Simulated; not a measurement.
# LiC4O4, r2SCAN: a self-consistent calculation at fixed positions

Program: an electronic-structure code (development build), plane waves with its own PAW datasets. The system is an isolated atom, molecule or cluster in a periodic box.

## Input

Lengths are in Å, energies in eV and positions fractional. Keys for the starting density, mixing and convergence are left out.

```yaml
crystal:
  lattice:
    - [15.365526, 0.0, 0.0]
    - [0.0, 15.365526, 0.0]
    - [0.0, 0.0, 15.365526]
  atoms:
    - { symbol: Li, position: [0.5, 0.5, 0.5] }
    - { symbol: C, position: [0.57969039, 0.57969039, 0.57969039] }
    - { symbol: O, position: [0.622900937, 0.622900937, 0.622900937] }
    - { symbol: C, position: [0.57969039, 0.42030961, 0.42030961] }
    - { symbol: O, position: [0.622900937, 0.377099063, 0.377099063] }
    - { symbol: C, position: [0.42030961, 0.57969039, 0.42030961] }
    - { symbol: O, position: [0.377099063, 0.622900937, 0.377099063] }
    - { symbol: C, position: [0.42030961, 0.42030961, 0.57969039] }
    - { symbol: O, position: [0.377099063, 0.377099063, 0.622900937] }
kpoints:
  mp_grid: { grid: [1, 1, 1], shift: [0.0, 0.0, 0.0] }
magnetization:
  spin_polarized: true
scf:
  occupations: { method: fermi_dirac }
hamiltonian:
  pseudopotentials: { kind: paw }
  xc: r2scan
basis:
  ecutwfc: 500
```

## Result

- Free energy: -3478.8203 eV per cell, -386.5356 eV per atom (its zero depends on the PAW datasets)
- Energy extrapolated to zero smearing: -3478.7121 eV per cell
- Valence electrons: 43
- k-points at the start of the run: 1 (the crystal's symmetry wasn't imposed)
- Spin: collinear
- Total spin moment of the cell: about 0.9 μB

Electrons near each atom are the smooth valence density's integral over a sphere (radii in Å: Li 1.40, C 1.06, O 0.95). The spheres may overlap, only waves up to 11 Å⁻¹ are summed, and the values aren't ionic charges. The spin moments are the program's own, from other spheres that don't overlap.

| Atom | Electrons | Spin moment, μB |
|---|---|---|
| Li 1 | 3.13 | 0.00 |
| C 2 | 4.70 | 0.03 |
| O 3 | 5.98 | 0.03 |
| C 4 | 4.69 | 0.03 |
| O 5 | 5.98 | 0.03 |
| C 6 | 4.70 | 0.03 |
| O 7 | 5.98 | 0.03 |
| C 8 | 4.69 | 0.03 |
| O 9 | 5.98 | 0.03 |

Long-wave Fourier components of the smooth valence density, as its integral over the cell times exp(-iG·r), in electrons:

| h k l | d, Å | Re | Im |
|---|---|---|---|
| 0 0 1 | 15.366 | -33.5 | 0.00 |
| 0 1 0 | 15.366 | -33.5 | -0.01 |
| 1 0 0 | 15.366 | -33.5 | 0.00 |
| 0 1 1 | 10.865 | 26.5 | 0.01 |
| 0 1 -1 | 10.865 | 26.5 | 0.01 |
| 1 0 1 | 10.865 | 26.5 | 0.00 |
| 1 0 -1 | 10.865 | 26.5 | 0.00 |
| 1 1 0 | 10.865 | 26.5 | 0.01 |
| 1 -1 0 | 10.865 | 26.5 | -0.01 |
| 1 1 1 | 8.871 | -21.2 | -9.57 |
| 1 1 -1 | 8.871 | -21.2 | 9.57 |
| 1 -1 1 | 8.871 | -21.2 | 9.57 |
| 1 -1 -1 | 8.871 | -21.2 | -9.57 |
| 0 0 2 | 7.683 | 11.0 | 0.00 |

This state isn't known to be the ground state.
